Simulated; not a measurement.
# Na2Au2O3, PBE: a self-consistent calculation at fixed positions

Program: an electronic-structure code (development build), plane waves with its own PAW datasets. The cell is a crystal's, with a point defect. It was generated, and needn't be a real material.

## Input

Lengths are in Å, energies in eV and positions fractional. Keys for the starting density, mixing and convergence are left out.

```yaml
crystal:
  lattice:
    - [3.908258, -0.022852, -0.027135]
    - [1.987486, -5.643035, 0.007128]
    - [0.0396, 0.02069, -5.726001]
  atoms:
    - { symbol: Na, position: [0.320352, 0.380707, 0.746849] }
    - { symbol: Na, position: [0.695625, 0.613751, 0.256856] }
    - { symbol: Au, position: [0.007527, 0.025504, 0.751976] }
    - { symbol: Au, position: [0.008986, 0.959792, 0.249126] }
    - { symbol: O, position: [0.117813, 0.776901, 0.002733] }
    - { symbol: O, position: [0.888862, 0.235795, 0.003981] }
    - { symbol: O, position: [0.115422, 0.765824, 0.498863] }
kpoints:
  mp_grid: { grid: [5, 3, 3], shift: [0.0, 0.5, 0.0] }
magnetization:
  spin_polarized: false
scf:
  occupations: { method: fermi_dirac, width: 0.121 }
  lower_state_search: "off"
hamiltonian:
  pseudopotentials: { kind: paw }
  xc: pbe
basis:
  ecutwfc: 420
```

## Result

- Free energy: -30967.8574 eV per cell, -4423.9796 eV per atom (its zero depends on the PAW datasets)
- Energy extrapolated to zero smearing: -30967.8549 eV per cell
- Valence electrons: 74
- k-points at the start of the run: 23
- Spin: not polarised

Electrons near each atom are the smooth valence density's integral over a sphere (radii in Å: Na 1.40, Au 1.40, O 0.95). The spheres may overlap, only waves up to 11 Å⁻¹ are summed, and the values aren't ionic charges.

| Atom | Electrons |
|---|---|
| Na 1 | 8.27 |
| Na 2 | 8.29 |
| Au 3 | 18.34 |
| Au 4 | 18.83 |
| O 5 | 5.86 |
| O 6 | 5.71 |
| O 7 | 5.75 |

Long-wave Fourier components of the smooth valence density, as its integral over the cell times exp(-iG·r), in electrons:

| h k l | d, Å | Re | Im |
|---|---|---|---|
| 0 0 1 | 5.726 | 5.40 | -0.18 |
| 0 1 0 | 5.631 | 22.0 | 6.63 |
| 0 1 -1 | 4.030 | -14.5 | -5.72 |
| 0 1 1 | 4.000 | 16.9 | -4.78 |
| 1 1 0 | 3.705 | 32.7 | 2.86 |
| 1 0 0 | 3.678 | 32.5 | -4.51 |
| 1 1 1 | 3.126 | -4.16 | -3.06 |
| 1 0 1 | 3.117 | 16.1 | 1.97 |
| 1 1 -1 | 3.096 | 11.7 | -3.60 |
| 1 0 -1 | 3.073 | -8.58 | 3.38 |
| 0 0 2 | 2.863 | -22.3 | 0.03 |
| 0 2 0 | 2.816 | 8.71 | 3.17 |
| 1 2 0 | 2.723 | 23.3 | 4.23 |
| 1 -1 0 | 2.691 | 24.6 | -6.03 |

This state isn't known to be the ground state.
